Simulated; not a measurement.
# Cs2Sb2O4, r2SCAN: a self-consistent calculation at fixed positions

Program: an electronic-structure code (development build), plane waves with its own PAW datasets. The cell is a known structure type with other elements put in, at an estimated volume, with no exact symmetry. It was generated, and needn't be a real material.

## Input

Lengths are in Å, energies in eV and positions fractional. Keys for the starting density, mixing and convergence are left out.

```yaml
crystal:
  lattice:
    - [3.88253146, 4.72467988, 0.02529305]
    - [3.88953875, -4.73049013, 0.03415273]
    - [2.79189475, 0.00217859, -4.56647773]
  atoms:
    - { symbol: Cs, position: [0.659599, 0.376547, 0.7464] }
    - { symbol: Cs, position: [0.359031, 0.661748, 0.229816] }
    - { symbol: Sb, position: [0.075396, 0.918748, 0.742245] }
    - { symbol: Sb, position: [0.934918, 0.091988, 0.247879] }
    - { symbol: O, position: [0.78479, 0.868523, 0.723804] }
    - { symbol: O, position: [0.129592, 0.219629, 0.813392] }
    - { symbol: O, position: [0.211681, 0.139479, 0.268883] }
    - { symbol: O, position: [0.861769, 0.775383, 0.242385] }
kpoints:
  mp_grid: { grid: [4, 4, 4], shift: [0.0, 0.0, 0.0] }
magnetization:
  spin_polarized: false
scf:
  occupations: { method: fermi_dirac, width: 0.0379 }
  lower_state_search: "off"
hamiltonian:
  pseudopotentials: { kind: paw }
  xc: r2scan
basis:
  ecutwfc: 500
```

## Result

- Free energy: -26645.0199 eV per cell, -3330.6275 eV per atom (its zero depends on the PAW datasets)
- Energy extrapolated to zero smearing: -26645.0199 eV per cell
- Valence electrons: 72
- k-points at the start of the run: 36
- Spin: not polarised

Electrons near each atom are the smooth valence density's integral over a sphere (radii in Å: Cs 1.40, Sb 1.40, O 0.95). The spheres may overlap, only waves up to 11 Å⁻¹ are summed, and the values aren't ionic charges.

| Atom | Electrons |
|---|---|
| Cs 1 | 6.74 |
| Cs 2 | 6.73 |
| Sb 3 | 13.72 |
| Sb 4 | 14.26 |
| O 5 | 5.88 |
| O 6 | 5.78 |
| O 7 | 5.95 |
| O 8 | 5.76 |

Long-wave Fourier components of the smooth valence density, as the integral over the cell of the density times exp(-iG·r), in electrons:

| h k l | d, Å | Re | Im |
|---|---|---|---|
| 0 1 0 | 5.452 | 22.6 | 0.05 |
| 1 0 0 | 5.440 | 24.9 | 0.02 |
| 1 -1 0 | 4.728 | 28.6 | 0.28 |
| 1 0 1 | 4.588 | -0.94 | -1.98 |
| 0 0 1 | 4.588 | 0.97 | -0.48 |
| 0 1 1 | 4.587 | -2.55 | -2.07 |
| 1 1 1 | 3.773 | -2.58 | -0.92 |
| 1 1 0 | 3.331 | 14.4 | -2.67 |
| 1 -1 1 | 3.295 | 13.6 | 1.56 |
| 1 -1 -1 | 3.289 | -13.0 | 1.82 |
| 0 1 -1 | 2.952 | 2.06 | -1.50 |
| 0 2 1 | 2.951 | -28.9 | 1.62 |
| 2 0 1 | 2.948 | 24.4 | -1.82 |
| 1 0 -1 | 2.948 | -0.25 | -1.22 |

This state isn't known to be the ground state.
